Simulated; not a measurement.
# AgSb2F12, r2SCAN: a self-consistent calculation at fixed positions

Program: an electronic-structure code (development build), plane waves with its own PAW datasets. The cell is strained, with displaced atoms. It was generated, and needn't be a real material. It carries a charge of +2 e.

## Input

Lengths are in Å, energies in eV and positions fractional. Keys for the starting density, mixing and convergence are left out.

```yaml
crystal:
  lattice:
    - [5.362867, 0.005711, 0.01104]
    - [2.35153, 5.098202, -0.006925]
    - [0.174561, 2.344915, 8.705749]
  atoms:
    - { symbol: Ag, position: [0.498058, 0.501615, 0.494945] }
    - { symbol: Sb, position: [0.724548, 0.010496, 0.244352] }
    - { symbol: Sb, position: [0.263873, 0.994753, 0.769825] }
    - { symbol: F, position: [0.346941, 0.218865, 0.23061] }
    - { symbol: F, position: [0.659055, 0.772716, 0.779394] }
    - { symbol: F, position: [0.772207, 0.229112, 0.375346] }
    - { symbol: F, position: [0.229989, 0.769531, 0.630289] }
    - { symbol: F, position: [0.688286, 0.77293, 0.130066] }
    - { symbol: F, position: [0.292431, 0.227294, 0.87991] }
    - { symbol: F, position: [0.794955, 0.238409, 0.061204] }
    - { symbol: F, position: [0.212711, 0.763967, 0.935227] }
    - { symbol: F, position: [0.691753, 0.778646, 0.430604] }
    - { symbol: F, position: [0.309842, 0.218818, 0.565747] }
    - { symbol: F, position: [0.142417, 0.776916, 0.287946] }
    - { symbol: F, position: [0.875907, 0.207591, 0.708845] }
kpoints:
  mp_grid: { grid: [4, 4, 2], shift: [0.5, 0.0, 0.0] }
magnetization:
  spin_polarized: false
scf:
  occupations: { method: gaussian, width: 0.123 }
  lower_state_search: "off"
hamiltonian:
  pseudopotentials: { kind: paw }
  xc: r2scan
total_charge: 2
basis:
  ecutwfc: 500
```

## Result

- Free energy: -30316.0416 eV per cell, -2021.0694 eV per atom (its zero depends on the PAW datasets)
- Energy extrapolated to zero smearing: -30315.9546 eV per cell
- Valence electrons: 131
- k-points at the start of the run: 16
- Spin: not polarised

Electrons near each atom are the smooth valence density's integral over a sphere (radii in Å: Ag 1.40, Sb 1.40, F 0.96). The spheres may overlap, only waves up to 11 Å⁻¹ are summed, and the values aren't ionic charges.

| Atom | Electrons |
|---|---|
| Ag 1 | 17.49 |
| Sb 2 | 13.70 |
| Sb 3 | 13.86 |
| F 4 | 6.69 |
| F 5 | 6.60 |
| F 6 | 6.66 |
| F 7 | 6.62 |
| F 8 | 6.60 |
| F 9 | 6.65 |
| F 10 | 6.56 |
| F 11 | 6.69 |
| F 12 | 6.71 |
| F 13 | 6.64 |
| F 14 | 6.60 |
| F 15 | 6.67 |

Long-wave Fourier components of the smooth valence density, as the integral over the cell of the density times exp(-iG·r), in electrons:

| h k l | d, Å | Re | Im |
|---|---|---|---|
| 0 0 1 | 8.711 | -16.3 | -0.88 |
| 0 1 0 | 4.923 | 18.8 | -0.01 |
| 0 1 1 | 4.856 | 14.5 | 0.90 |
| 1 0 0 | 4.847 | -20.6 | -1.03 |
| 1 1 0 | 4.565 | 13.1 | -1.37 |
| 1 0 -1 | 4.410 | -13.8 | -3.51 |
| 0 0 2 | 4.355 | -12.4 | 3.78 |
| 1 1 1 | 4.324 | 14.5 | -1.23 |
| 1 0 1 | 4.080 | 42.1 | 1.47 |
| 0 1 -1 | 3.879 | 15.7 | -0.41 |
| 1 1 -1 | 3.811 | -40.7 | -2.35 |
| 0 1 2 | 3.782 | -38.6 | -0.41 |
| 1 1 2 | 3.424 | 15.9 | -0.36 |
| 1 0 -2 | 3.398 | -15.9 | 0.97 |

This state isn't known to be the ground state.
